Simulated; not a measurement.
# C4N4Si, PBE0: a self-consistent calculation at fixed positions

Program: an electronic-structure code (development build), plane waves with its own PAW datasets. The system is an isolated atom, molecule or cluster in a periodic box.

## Input

Lengths are in Å, energies in eV and positions fractional. Keys for the starting density, mixing and convergence are left out.

```yaml
crystal:
  lattice:
    - [14.619354, 0.0, 0.0]
    - [0.0, 14.619354, 0.0]
    - [0.0, 0.0, 14.619354]
  atoms:
    - { symbol: C, position: [0.434947735, 0.434947735, 0.434947735] }
    - { symbol: "N", position: [0.388070806, 0.388070806, 0.388070806] }
    - { symbol: C, position: [0.434947735, 0.565052265, 0.565052265] }
    - { symbol: "N", position: [0.388070806, 0.611929194, 0.611929194] }
    - { symbol: C, position: [0.565052265, 0.434947735, 0.565052265] }
    - { symbol: "N", position: [0.611929194, 0.388070806, 0.611929194] }
    - { symbol: C, position: [0.565052265, 0.565052265, 0.434947735] }
    - { symbol: "N", position: [0.611929194, 0.611929194, 0.388070806] }
    - { symbol: Si, position: [0.5, 0.5, 0.5] }
kpoints:
  mp_grid: { grid: [1, 1, 1], shift: [0, 0, 0] }
magnetization:
  spin_polarized: false
scf:
  occupations: { method: gaussian, width: 0.0255 }
hamiltonian:
  pseudopotentials: { kind: paw }
  xc: pbe0
basis:
  ecutwfc: 420
```

## Result

- Free energy: -3168.2901 eV per cell, -352.0322 eV per atom (its zero depends on the PAW datasets)
- Valence electrons: 40
- k-points at the start of the run: 1
- Spin: not polarised

Electrons near each atom are the smooth valence density's integral over a sphere (radii in Å: C 1.06, N 1.02, Si 1.40). The spheres may overlap, only waves up to 11 Å⁻¹ are summed, and the values aren't ionic charges.

| Atom | Electrons |
|---|---|
| C 1 | 4.82 |
| N 2 | 5.10 |
| C 3 | 4.82 |
| N 4 | 5.10 |
| C 5 | 4.82 |
| N 6 | 5.10 |
| C 7 | 4.82 |
| N 8 | 5.10 |
| Si 9 | 6.07 |

Long-wave Fourier components of the smooth valence density, as its integral over the cell times exp(-iG·r), in electrons:

| h k l | d, Å | Re | Im |
|---|---|---|---|
| 0 0 1 | 14.619 | -32.9 | 0.00 |
| 0 1 0 | 14.619 | -32.9 | 0.00 |
| 1 0 0 | 14.619 | -32.9 | 0.00 |
| 0 1 1 | 10.337 | 27.4 | 0.00 |
| 0 1 -1 | 10.337 | 27.4 | 0.00 |
| 1 0 1 | 10.337 | 27.4 | 0.00 |
| 1 0 -1 | 10.337 | 27.4 | 0.00 |
| 1 1 0 | 10.337 | 27.4 | 0.00 |
| 1 -1 0 | 10.337 | 27.4 | 0.00 |
| 1 1 1 | 8.441 | -23.0 | 6.25 |
| 1 1 -1 | 8.441 | -23.0 | -6.25 |
| 1 -1 1 | 8.441 | -23.0 | -6.25 |
| 1 -1 -1 | 8.441 | -23.0 | 6.25 |
| 0 0 2 | 7.310 | 15.7 | 0.00 |

This state isn't known to be the ground state.
